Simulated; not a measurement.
# NaCoZr2F11, PBE: a self-consistent calculation at fixed positions

Program: an electronic-structure code (development build), plane waves with its own PAW datasets. The cell is a known structure type with other elements put in, then strained and with its atoms displaced. It was generated, and needn't be a real material.

## Input

Lengths are in Å, energies in eV and positions fractional. Keys for the starting density, mixing and convergence are left out.

```yaml
crystal:
  lattice:
    - [4.357192, 3.239461, 0.009138]
    - [4.356836, -3.238981, -0.000865]
    - [3.286697, -0.010152, -6.704916]
  atoms:
    - { symbol: Na, position: [0.998217, 0.992158, 0.00479] }
    - { symbol: Co, position: [0.007935, 0.978266, 0.520882] }
    - { symbol: Zr, position: [0.497874, 0.488662, 0.782905] }
    - { symbol: Zr, position: [0.494883, 0.496652, 0.239302] }
    - { symbol: F, position: [0.509457, 0.487086, 0.484529] }
    - { symbol: F, position: [0.315346, 0.670973, 0.01312] }
    - { symbol: F, position: [0.670813, 0.338813, 0.995739] }
    - { symbol: F, position: [0.242385, 0.253807, 0.339765] }
    - { symbol: F, position: [0.751906, 0.770619, 0.645619] }
    - { symbol: F, position: [0.249009, 0.271423, 0.897972] }
    - { symbol: F, position: [0.728728, 0.761933, 0.103692] }
    - { symbol: F, position: [0.229452, 0.785208, 0.67795] }
    - { symbol: F, position: [0.170954, 0.768494, 0.316962] }
    - { symbol: F, position: [0.782453, 0.185743, 0.300703] }
    - { symbol: F, position: [0.799815, 0.201043, 0.679837] }
kpoints:
  mp_grid: { grid: [4, 4, 3], shift: [0.5, 0.0, 0.0] }
magnetization:
  spin_polarized: false
scf:
  occupations: { method: fermi_dirac }
  lower_state_search: "off"
hamiltonian:
  pseudopotentials: { kind: paw }
  xc: pbe
basis:
  ecutwfc: 420
```

## Result

- Free energy: -23886.3773 eV per cell, -1592.4252 eV per atom (its zero depends on the PAW datasets)
- Energy extrapolated to zero smearing: -23886.2739 eV per cell
- Valence electrons: 127
- k-points at the start of the run: 24
- Spin: not polarised

Electrons near each atom are the smooth valence density's integral over a sphere (radii in Å: Na 1.40, Co 1.39, Zr 1.40, F 0.96). The spheres may overlap, only waves up to 11 Å⁻¹ are summed, and the values aren't ionic charges.

| Atom | Electrons |
|---|---|
| Na 1 | 8.78 |
| Co 2 | 17.38 |
| Zr 3 | 10.88 |
| Zr 4 | 11.11 |
| F 5 | 6.86 |
| F 6 | 6.83 |
| F 7 | 6.85 |
| F 8 | 6.77 |
| F 9 | 6.77 |
| F 10 | 6.81 |
| F 11 | 6.78 |
| F 12 | 6.82 |
| F 13 | 6.77 |
| F 14 | 6.76 |
| F 15 | 6.78 |

Long-wave Fourier components of the smooth valence density, as its integral over the cell times exp(-iG·r), in electrons:

| h k l | d, Å | Re | Im |
|---|---|---|---|
| 0 0 1 | 6.708 | -5.54 | -0.36 |
| 1 0 0 | 4.995 | -0.02 | -0.50 |
| 0 1 0 | 4.987 | -0.76 | 1.96 |
| 0 1 1 | 4.685 | -14.2 | 0.25 |
| 1 0 1 | 4.677 | -14.4 | 1.56 |
| 1 1 1 | 4.302 | -8.76 | -0.70 |
| 1 1 0 | 3.914 | 53.6 | 7.02 |
| 1 0 -1 | 3.560 | -8.54 | -1.19 |
| 0 1 -1 | 3.551 | -9.16 | -4.44 |
| 1 1 2 | 3.386 | 6.92 | -3.89 |
| 0 0 2 | 3.354 | 7.73 | -3.24 |
| 1 -1 0 | 3.239 | 34.6 | 0.22 |
| 0 1 2 | 3.239 | 38.0 | -5.10 |
| 1 0 2 | 3.231 | 36.5 | -4.98 |

This state isn't known to be the ground state.
